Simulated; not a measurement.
# Pb2S4N4C4B, r2SCAN: a self-consistent calculation at fixed positions

Program: an electronic-structure code (development build), plane waves with its own PAW datasets. The cell is a crystal's, with a point defect. It was generated, and needn't be a real material.

## Input

Lengths are in Å, energies in eV and positions fractional. Keys for the starting density, mixing and convergence are left out.

```yaml
crystal:
  lattice:
    - [4.984106, 3.148219, -0.07756]
    - [5.077135, -3.285154, 0.144124]
    - [0.352291, 0.272176, -8.320687]
  atoms:
    - { symbol: Pb, position: [0.887255, 0.111591, 0.751265] }
    - { symbol: Pb, position: [0.112293, 0.890006, 0.255374] }
    - { symbol: S, position: [0.768398, 0.650585, 0.666337] }
    - { symbol: S, position: [0.355112, 0.224595, 0.829379] }
    - { symbol: S, position: [0.235126, 0.350518, 0.326227] }
    - { symbol: S, position: [0.642453, 0.767779, 0.169107] }
    - { symbol: "N", position: [0.282223, 0.831793, 0.555649] }
    - { symbol: "N", position: [0.17187, 0.719972, 0.948282] }
    - { symbol: "N", position: [0.716594, 0.170899, 0.44519] }
    - { symbol: "N", position: [0.828727, 0.282894, 0.054569] }
    - { symbol: C, position: [0.491165, 0.748874, 0.596785] }
    - { symbol: C, position: [0.246385, 0.515516, 0.899361] }
    - { symbol: C, position: [0.51782, 0.248573, 0.397943] }
    - { symbol: C, position: [0.743837, 0.48889, 0.104732] }
    - { symbol: B, position: [0.822762, 0.748897, 0.90988] }
kpoints:
  mp_grid: { grid: [4, 4, 2], shift: [0.5, 0.0, 0.0] }
magnetization:
  spin_polarized: false
scf:
  occupations: { method: methfessel_paxton, width: 0.0109 }
  lower_state_search: "off"
hamiltonian:
  pseudopotentials: { kind: paw }
  xc: r2scan
basis:
  ecutwfc: 500
```

## Result

- Free energy: -30160.2960 eV per cell, -2010.6864 eV per atom (its zero depends on the PAW datasets)
- Energy extrapolated to zero smearing: -30160.2960 eV per cell
- Valence electrons: 91
- k-points at the start of the run: 16
- Spin: not polarised

Electrons near each atom are the smooth valence density's integral over a sphere (radii in Å: Pb 1.40, S 1.32, N 1.02, C 1.06, B 1.15). The spheres may overlap, only waves up to 11 Å⁻¹ are summed, and the values aren't ionic charges.

| Atom | Electrons |
|---|---|
| Pb 1 | 11.81 |
| Pb 2 | 11.74 |
| S 3 | 5.71 |
| S 4 | 5.55 |
| S 5 | 5.58 |
| S 6 | 5.74 |
| N 7 | 5.28 |
| N 8 | 5.33 |
| N 9 | 5.35 |
| N 10 | 5.26 |
| C 11 | 4.78 |
| C 12 | 4.74 |
| C 13 | 4.82 |
| C 14 | 4.83 |
| B 15 | 2.34 |

Long-wave Fourier components of the smooth valence density, as its integral over the cell times exp(-iG·r), in electrons:

| h k l | d, Å | Re | Im |
|---|---|---|---|
| 0 0 1 | 8.308 | 1.84 | 1.18 |
| 0 1 0 | 5.488 | 8.93 | 2.16 |
| 1 0 0 | 5.337 | 8.82 | 2.16 |
| 1 1 0 | 5.026 | 18.6 | 0.64 |
| 0 1 -1 | 4.660 | -11.8 | 1.00 |
| 1 0 1 | 4.654 | 1.20 | 2.30 |
| 0 1 1 | 4.502 | -3.23 | 1.70 |
| 1 1 1 | 4.373 | -2.25 | -0.40 |
| 1 0 -1 | 4.343 | 14.1 | 0.72 |
| 1 1 -1 | 4.231 | -0.84 | 1.95 |
| 0 0 2 | 4.154 | -10.3 | 2.14 |
| 1 0 2 | 3.406 | 1.44 | 1.84 |
| 0 1 -2 | 3.373 | -22.4 | 0.31 |
| 1 1 2 | 3.262 | -22.9 | -0.34 |

This state isn't known to be the ground state.
